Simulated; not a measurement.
# Pt2F10, a composed functional: a self-consistent calculation at fixed positions

Program: an electronic-structure code (development build), plane waves with its own PAW datasets. The cell is a known structure type with other elements put in, at an estimated volume. It was generated, and needn't be a real material.

## Input

Lengths are in Å, energies in eV and positions fractional. Keys for the starting density, mixing and convergence are left out.

```yaml
crystal:
  lattice:
    - [5.424836, 0.0, 0.0]
    - [0.0, 5.839927, 0.0]
    - [0.0, 0.0, 4.787452]
  atoms:
    - { symbol: Pt, position: [0.75, 0.25, 0.17415] }
    - { symbol: Pt, position: [0.25, 0.75, 0.82585] }
    - { symbol: F, position: [0.75, 0.95977, 0.17354] }
    - { symbol: F, position: [0.75, 0.54023, 0.17354] }
    - { symbol: F, position: [0.25, 0.04023, 0.82646] }
    - { symbol: F, position: [0.25, 0.45977, 0.82646] }
    - { symbol: F, position: [0.49257, 0.25, 0.3487] }
    - { symbol: F, position: [0.00743, 0.25, 0.3487] }
    - { symbol: F, position: [0.99257, 0.75, 0.6513] }
    - { symbol: F, position: [0.50743, 0.75, 0.6513] }
    - { symbol: F, position: [0.75, 0.25, 0.83623] }
    - { symbol: F, position: [0.25, 0.75, 0.16377] }
kpoints:
  mp_grid: { grid: [4, 3, 4], shift: [0.0, 0.0, 0.5] }
magnetization:
  spin_polarized: false
scf:
  occupations: { method: fermi_dirac }
  lower_state_search: "off"
hamiltonian:
  pseudopotentials: { kind: paw }
  xc: { exchange: rpw86, correlation: pbe }
basis:
  ecutwfc: 420
```

## Result

- Free energy: -33322.7381 eV per cell, -2776.8948 eV per atom (its zero depends on the PAW datasets)
- Energy extrapolated to zero smearing: -33322.5414 eV per cell
- Valence electrons: 106
- k-points at the start of the run: 12
- Spin: not polarised

Electrons near each atom are the smooth valence density's integral over a sphere (radii in Å: Pt 1.40, F 0.96). The spheres may overlap, only waves up to 11 Å⁻¹ are summed, and the values aren't ionic charges.

| Atom | Electrons |
|---|---|
| Pt 1 | 21.24 |
| Pt 2 | 21.24 |
| F 3 | 6.95 |
| F 4 | 6.95 |
| F 5 | 6.95 |
| F 6 | 6.95 |
| F 7 | 6.96 |
| F 8 | 6.96 |
| F 9 | 6.96 |
| F 10 | 6.96 |
| F 11 | 7.00 |
| F 12 | 7.00 |

Long-wave Fourier components of the smooth valence density, as its integral over the cell times exp(-iG·r), in electrons:

| h k l | d, Å | Re | Im |
|---|---|---|---|
| 0 0 1 | 4.787 | 16.5 | 0.00 |
| 1 1 0 | 3.975 | 30.2 | 0.00 |
| 1 -1 0 | 3.975 | -30.2 | 0.00 |
| 0 1 1 | 3.702 | -25.5 | 0.00 |
| 0 1 -1 | 3.702 | 25.5 | 0.00 |
| 1 0 1 | 3.590 | 31.5 | 0.00 |
| 1 0 -1 | 3.590 | -31.5 | 0.00 |
| 1 1 1 | 3.058 | 13.5 | 0.00 |
| 1 1 -1 | 3.058 | 13.5 | 0.00 |
| 1 -1 1 | 3.058 | -13.5 | 0.00 |
| 1 -1 -1 | 3.058 | -13.5 | 0.00 |
| 0 2 0 | 2.920 | -33.1 | 0.00 |
| 2 0 0 | 2.712 | -29.8 | 0.00 |
| 0 2 1 | 2.493 | 6.16 | 0.00 |

This state isn't known to be the ground state.
